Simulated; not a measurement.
# Co6Mo2, PBE: a self-consistent calculation at fixed positions

Program: an electronic-structure code (development build), plane waves with its own PAW datasets. The cell is a known structure type with other elements put in, then strained and with its atoms displaced. It was generated, and needn't be a real material.

## Input

Lengths are in Å, energies in eV and positions fractional. Keys for the starting density, mixing and convergence are left out.

```yaml
crystal:
  lattice:
    - [2.767583, 4.530656, 0.02067]
    - [-2.526837, 4.391662, 0.083208]
    - [-0.050324, 0.04826, 4.139625]
  atoms:
    - { symbol: Co, position: [0.843048, 0.796623, 0.270383] }
    - { symbol: Co, position: [0.206093, 0.634786, 0.765269] }
    - { symbol: Co, position: [0.32439, 0.849009, 0.258174] }
    - { symbol: Co, position: [0.173527, 0.181855, 0.763572] }
    - { symbol: Co, position: [0.849901, 0.315855, 0.264215] }
    - { symbol: Co, position: [0.635716, 0.178327, 0.768635] }
    - { symbol: Mo, position: [0.320525, 0.33918, 0.24951] }
    - { symbol: Mo, position: [0.63847, 0.688594, 0.768304] }
kpoints:
  mp_grid: { grid: [4, 4, 4], shift: [0.5, 0.5, 0.0] }
magnetization:
  spin_polarized: false
scf:
  occupations: { method: fermi_dirac }
  lower_state_search: "off"
hamiltonian:
  pseudopotentials: { kind: paw }
  xc: pbe
basis:
  ecutwfc: 420
```

## Result

- Free energy: -40668.1570 eV per cell, -5083.5196 eV per atom (its zero depends on the PAW datasets)
- Energy extrapolated to zero smearing: -40667.9908 eV per cell
- Valence electrons: 130
- k-points at the start of the run: 32
- Spin: not polarised

Electrons near each atom are the smooth valence density's integral over a sphere (radii in Å: Co 1.39, Mo 1.40). The spheres may overlap, only waves up to 11 Å⁻¹ are summed, and the values aren't ionic charges.

| Atom | Electrons |
|---|---|
| Co 1 | 17.01 |
| Co 2 | 17.21 |
| Co 3 | 17.12 |
| Co 4 | 17.16 |
| Co 5 | 16.95 |
| Co 6 | 17.08 |
| Mo 7 | 13.01 |
| Mo 8 | 12.88 |

Long-wave Fourier components of the smooth valence density, as its integral over the cell times exp(-iG·r), in electrons:

| h k l | d, Å | Re | Im |
|---|---|---|---|
| 1 0 0 | 4.658 | -0.13 | -6.64 |
| 1 1 0 | 4.455 | -1.02 | -0.54 |
| 0 1 0 | 4.444 | 0.16 | -2.21 |
| 0 0 1 | 4.138 | 1.62 | -0.09 |
| 1 0 -1 | 3.108 | -12.4 | 7.43 |
| 0 1 1 | 3.079 | 9.93 | -3.99 |
| 1 0 1 | 3.079 | 8.33 | -11.5 |
| 1 1 1 | 3.069 | -11.0 | 1.49 |
| 1 1 -1 | 2.996 | 11.7 | 0.68 |
| 0 1 -1 | 2.980 | -10.9 | 0.67 |
| 2 1 0 | 2.651 | -10.1 | -5.27 |
| 1 -1 0 | 2.644 | -9.05 | 2.77 |
| 1 2 0 | 2.532 | -8.99 | -6.49 |
| 2 0 0 | 2.329 | -35.2 | 2.54 |

This state isn't known to be the ground state.
